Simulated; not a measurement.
# Pb4O4H2I2, PBE with spin-orbit coupling: a self-consistent calculation at fixed positions

Program: an electronic-structure code (development build), plane waves with its own PAW datasets. The cell is strained, with displaced atoms. It was generated, and needn't be a real material.

## Input

Lengths are in Å, energies in eV and positions fractional. Keys for the starting density, mixing and convergence are left out.

```yaml
crystal:
  lattice:
    - [0.006503, 4.051976, -0.007438]
    - [6.733951, -2.015108, 0.005455]
    - [3.317743, 0.021642, -8.830374]
  atoms:
    - { symbol: Pb, position: [0.647401, 0.296689, 0.461992] }
    - { symbol: Pb, position: [0.351922, 0.684181, 0.549857] }
    - { symbol: Pb, position: [0.683118, 0.325535, 0.855789] }
    - { symbol: Pb, position: [0.343182, 0.673273, 0.141187] }
    - { symbol: O, position: [0.747773, 0.496906, 0.611979] }
    - { symbol: O, position: [0.244959, 0.498811, 0.387851] }
    - { symbol: O, position: [0.73123, 0.48221, 0.170987] }
    - { symbol: O, position: [0.268995, 0.52182, 0.835691] }
    - { symbol: H, position: [0.681269, 0.387837, 0.113032] }
    - { symbol: H, position: [0.304801, 0.619212, 0.882966] }
    - { symbol: I, position: [0.498711, 0.994544, 0.764588] }
    - { symbol: I, position: [0.504567, 0.008697, 0.224829] }
kpoints:
  mp_grid: { grid: [5, 3, 2], shift: [0.5, 0.5, 0.0] }
magnetization:
  noncollinear: true
  spin_orbit: true
scf:
  occupations: { method: fermi_dirac }
hamiltonian:
  pseudopotentials: { kind: paw_fr }
  xc: pbe
basis:
  ecutwfc: 420
```

## Result

- Free energy: -65110.4390 eV per cell, -5425.8699 eV per atom (its zero depends on the PAW datasets)
- Energy extrapolated to zero smearing: -65110.4379 eV per cell
- Valence electrons: 116
- k-points at the start of the run: 16
- Spin: spinor wavefunctions, with every site's spin moment under 0.01 μB

Electrons near each atom are the smooth valence density's integral over a sphere (radii in Å: Pb 1.40, O 0.95, H 0.66, I 1.40). The spheres may overlap, only waves up to 11 Å⁻¹ are summed, and the values aren't ionic charges.

| Atom | Electrons |
|---|---|
| Pb 1 | 12.03 |
| Pb 2 | 12.02 |
| Pb 3 | 12.15 |
| Pb 4 | 12.15 |
| O 5 | 5.67 |
| O 6 | 5.63 |
| O 7 | 5.82 |
| O 8 | 5.88 |
| H 9 | 1.05 |
| H 10 | 1.22 |
| I 11 | 15.28 |
| I 12 | 15.26 |

Long-wave Fourier components of the smooth valence density, as its integral over the cell times exp(-iG·r), in electrons:

| h k l | d, Å | Re | Im |
|---|---|---|---|
| 0 0 1 | 8.831 | -6.40 | 1.04 |
| 0 1 0 | 6.307 | -13.1 | -0.80 |
| 0 1 1 | 6.282 | 13.9 | 0.60 |
| 0 1 -1 | 4.447 | 0.27 | 1.16 |
| 0 1 2 | 4.420 | -0.68 | -1.33 |
| 0 0 2 | 4.416 | -16.0 | -2.80 |
| 1 0 0 | 3.860 | -46.2 | 0.93 |
| 1 -1 0 | 3.856 | -45.5 | 1.44 |
| 1 0 1 | 3.690 | -4.02 | 0.39 |
| 1 -1 -1 | 3.677 | -3.88 | 1.77 |
| 1 -1 1 | 3.406 | 3.59 | -0.90 |
| 1 0 -1 | 3.401 | 5.54 | -0.26 |
| 0 2 1 | 3.369 | -0.42 | 0.44 |
| 0 2 0 | 3.154 | 18.5 | -1.94 |

This state isn't known to be the ground state.
